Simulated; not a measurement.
# AlTl2Sc, PBE: a self-consistent calculation at fixed positions

Program: an electronic-structure code (development build), plane waves with its own PAW datasets. The cell is a known structure type with other elements put in, then strained and with its atoms displaced. It was generated, and needn't be a real material.

## Input

Lengths are in Å, energies in eV and positions fractional. Keys for the starting density, mixing and convergence are left out.

```yaml
crystal:
  lattice:
    - [0.019644, 3.629009, 3.593583]
    - [3.619272, -0.033488, 3.646715]
    - [3.570547, 3.633416, 0.015236]
  atoms:
    - { symbol: Al, position: [0.997485, 0.997458, 0.997836] }
    - { symbol: Tl, position: [0.259977, 0.237541, 0.261446] }
    - { symbol: Tl, position: [0.748924, 0.771795, 0.73054] }
    - { symbol: Sc, position: [0.51022, 0.501225, 0.488453] }
kpoints:
  mp_grid: { grid: [4, 4, 4], shift: [0.5, 0.0, 0.0] }
magnetization:
  spin_polarized: false
scf:
  occupations: { method: fermi_dirac }
  lower_state_search: "off"
hamiltonian:
  pseudopotentials: { kind: paw }
  xc: pbe
basis:
  ecutwfc: 420
```

## Result

- Free energy: -25561.2174 eV per cell, -6390.3044 eV per atom (its zero depends on the PAW datasets)
- Energy extrapolated to zero smearing: -25561.1677 eV per cell
- Valence electrons: 40
- k-points at the start of the run: 32
- Spin: not polarised

Electrons near each atom are the smooth valence density's integral over a sphere (radii in Å: Al 1.40, Tl 1.40, Sc 1.40). The spheres may overlap, only waves up to 11 Å⁻¹ are summed, and the values aren't ionic charges.

| Atom | Electrons |
|---|---|
| Al 1 | 1.80 |
| Tl 2 | 11.39 |
| Tl 3 | 11.39 |
| Sc 4 | 9.41 |

Long-wave Fourier components of the smooth valence density, as its integral over the cell times exp(-iG·r), in electrons:

| h k l | d, Å | Re | Im |
|---|---|---|---|
| 0 1 0 | 4.226 | -4.67 | 0.02 |
| 1 1 1 | 4.175 | -6.18 | 0.04 |
| 0 0 1 | 4.151 | -8.36 | -0.61 |
| 1 0 0 | 4.144 | -7.22 | 0.55 |
| 1 0 1 | 3.648 | -8.31 | 0.13 |
| 1 1 0 | 3.612 | -8.35 | 0.45 |
| 0 1 1 | 3.584 | -8.37 | 0.57 |
| 0 1 -1 | 2.580 | 16.8 | -1.05 |
| 1 2 1 | 2.569 | 16.9 | -0.72 |
| 1 -1 0 | 2.567 | 16.8 | -0.29 |
| 2 1 1 | 2.553 | 16.8 | -1.01 |
| 1 1 2 | 2.547 | 16.7 | 0.33 |
| 1 0 -1 | 2.521 | 16.4 | -1.32 |
| 1 -1 1 | 2.209 | -6.85 | -0.14 |

This state isn't known to be the ground state.
